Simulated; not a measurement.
# IrRb2Te6, a composed functional: a self-consistent calculation at fixed positions

Program: an electronic-structure code (development build), plane waves with its own PAW datasets. The cell is a slab in vacuum. It was generated, and needn't be a real material.

## Input

Lengths are in Å, energies in eV and positions fractional. Keys for the starting density, mixing and convergence are left out.

```yaml
crystal:
  lattice:
    - [5.767087, 0.0, 0.0]
    - [-0.128448, 7.293215, 0.0]
    - [0.0, 0.0, 22.3328403]
  atoms:
    - { symbol: Ir, position: [0.459456, 0.635181, 0.5731018], spin: 1.0 }
    - { symbol: Rb, position: [0.176367, 0.122117, 0.48034584] }
    - { symbol: Rb, position: [0.783368, 0.619614, 0.3871856] }
    - { symbol: Te, position: [0.236289, 0.39997, 0.61939458] }
    - { symbol: Te, position: [0.253416, 0.627554, 0.48773941] }
    - { symbol: Te, position: [0.226124, 0.871444, 0.61881348] }
    - { symbol: Te, position: [0.708858, 0.117948, 0.38060542] }
    - { symbol: Te, position: [0.687168, 0.867707, 0.53317863] }
    - { symbol: Te, position: [0.688856, 0.394287, 0.53219566] }
kpoints:
  mp_grid: { grid: [3, 3, 1], shift: [0.5, 0.0, 0.0] }
magnetization:
  spin_polarized: true
scf:
  occupations: { method: fermi_dirac, width: 0.0154 }
  lower_state_search: "off"
hamiltonian:
  pseudopotentials: { kind: paw }
  xc: { exchange: r2scan, correlation: pbesol }
efield:
  axis: 3
  dipole_correction: true
  amplitude: -0.271
basis:
  ecutwfc: 500
```

## Result

- Free energy: -60554.4476 eV per cell, -6728.2720 eV per atom (its zero depends on the PAW datasets)
- Valence electrons: 131
- Spin: collinear
- Total spin moment of the cell: about 0.3 μB

Electrons near each atom are the smooth valence density's integral over a sphere (radii in Å: Ir 1.40, Rb 1.40, Te 1.40). The spheres may overlap, only waves up to 11 Å⁻¹ are summed, and the values aren't ionic charges. The spin moments are the program's own, from other spheres that don't overlap.

| Atom | Electrons | Spin moment, μB |
|---|---|---|
| Ir 1 | 17.07 | 0.10 |
| Rb 2 | 7.50 | 0.00 |
| Rb 3 | 7.47 | 0.00 |
| Te 4 | 14.17 | 0.13 |
| Te 5 | 14.40 | 0.07 |
| Te 6 | 14.13 | 0.00 |
| Te 7 | 14.01 | -0.55 |
| Te 8 | 14.23 | 0.07 |
| Te 9 | 14.16 | 0.04 |

Long-wave Fourier components of the smooth valence density, as its integral over the cell times exp(-iG·r), in electrons:

| h k l | d, Å | Re | Im |
|---|---|---|---|
| 0 0 1 | 22.333 | -112 | 16.7 |
| 0 0 2 | 11.166 | 65.7 | -27.7 |
| 0 0 3 | 7.444 | -16.5 | 30.3 |
| 0 1 0 | 7.293 | -12.6 | 15.5 |
| 0 1 1 | 6.933 | 2.55 | -24.7 |
| 0 1 -1 | 6.933 | 22.7 | -5.47 |
| 0 1 2 | 6.106 | 3.73 | 28.4 |
| 0 1 -2 | 6.106 | -27.9 | -1.35 |
| 1 0 0 | 5.766 | -20.3 | -5.31 |
| 0 0 4 | 5.583 | -13.2 | -25.9 |
| 1 0 1 | 5.583 | 44.9 | -1.66 |
| 1 0 -1 | 5.583 | -7.34 | 8.23 |
| 0 1 3 | 5.210 | -5.22 | -24.4 |
| 0 1 -3 | 5.210 | 25.6 | 3.65 |

This state isn't known to be the ground state.
